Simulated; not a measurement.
# Cr12Os4, PBE: a self-consistent calculation at fixed positions

Program: an electronic-structure code (development build), plane waves with its own PAW datasets. The cell is a slab in vacuum. It was generated, and needn't be a real material.

## Input

Lengths are in Å, energies in eV and positions fractional. Keys for the starting density, mixing and convergence are left out.

```yaml
crystal:
  lattice:
    - [4.747588, 0.0, 0.0]
    - [-0.006654, 4.7472, 0.0]
    - [0.0, 0.0, 19.754713]
  atoms:
    - { symbol: Cr, position: [0.025125, 0.493936, 0.030686] }
    - { symbol: Cr, position: [0.994573, 0.500901, 0.270805] }
    - { symbol: Cr, position: [0.722227, 0.000363, 0.086957] }
    - { symbol: Cr, position: [0.725823, 0.010994, 0.329332] }
    - { symbol: Cr, position: [0.995967, 0.495659, 0.150367] }
    - { symbol: Cr, position: [0.017551, 0.489982, 0.388965] }
    - { symbol: Cr, position: [0.253957, 0.990764, 0.088825] }
    - { symbol: Cr, position: [0.265408, 0.985502, 0.330527] }
    - { symbol: Cr, position: [0.489374, 0.743003, 0.209173] }
    - { symbol: Cr, position: [0.505059, 0.742828, 0.456857] }
    - { symbol: Cr, position: [0.477404, 0.249333, 0.210144] }
    - { symbol: Cr, position: [0.478792, 0.269134, 0.452457] }
    - { symbol: Os, position: [0.006022, 0.001247, 0.213393] }
    - { symbol: Os, position: [0.980154, 0.996977, 0.452771] }
    - { symbol: Os, position: [0.511843, 0.50675, 0.085854] }
    - { symbol: Os, position: [0.495181, 0.508463, 0.330775] }
kpoints:
  mp_grid: { grid: [4, 4, 1], shift: [0.5, 0.5, 0.0] }
magnetization:
  spin_polarized: false
scf:
  occupations: { method: fermi_dirac }
  lower_state_search: "off"
hamiltonian:
  pseudopotentials: { kind: paw }
  xc: pbe
basis:
  ecutwfc: 420
```

## Result

- Free energy: -86060.1058 eV per cell, -5378.7566 eV per atom (its zero depends on the PAW datasets)
- Energy extrapolated to zero smearing: -86059.7261 eV per cell
- Valence electrons: 232
- k-points at the start of the run: 8
- Spin: not polarised

Electrons near each atom are the smooth valence density's integral over a sphere (radii in Å: Cr 1.40, Os 1.40). The spheres may overlap, only waves up to 11 Å⁻¹ are summed, and the values aren't ionic charges.

| Atom | Electrons |
|---|---|
| Cr 1 | 13.20 |
| Cr 2 | 13.74 |
| Cr 3 | 13.55 |
| Cr 4 | 13.75 |
| Cr 5 | 13.64 |
| Cr 6 | 13.52 |
| Cr 7 | 13.55 |
| Cr 8 | 13.79 |
| Cr 9 | 13.70 |
| Cr 10 | 13.43 |
| Cr 11 | 13.70 |
| Cr 12 | 13.45 |
| Os 13 | 14.98 |
| Os 14 | 14.66 |
| Os 15 | 14.88 |
| Os 16 | 15.04 |

Long-wave Fourier components of the smooth valence density, as its integral over the cell times exp(-iG·r), in electrons:

| h k l | d, Å | Re | Im |
|---|---|---|---|
| 0 0 1 | 19.755 | -5.74 | -152 |
| 0 0 2 | 9.877 | -7.51 | 0.19 |
| 0 0 3 | 6.585 | -5.68 | -48.0 |
| 0 0 4 | 4.939 | -4.10 | -2.10 |
| 1 0 0 | 4.748 | -5.38 | -4.67 |
| 0 1 0 | 4.747 | -2.35 | 0.87 |
| 1 0 1 | 4.616 | 6.32 | 2.81 |
| 1 0 -1 | 4.616 | 13.0 | -4.29 |
| 0 1 1 | 4.616 | -10.6 | 0.85 |
| 0 1 -1 | 4.616 | -11.3 | -0.50 |
| 1 0 2 | 4.279 | -1.05 | 0.15 |
| 1 0 -2 | 4.279 | -1.41 | 2.14 |
| 0 1 2 | 4.279 | -0.22 | 1.19 |
| 0 1 -2 | 4.279 | -2.03 | -0.57 |

This state isn't known to be the ground state.
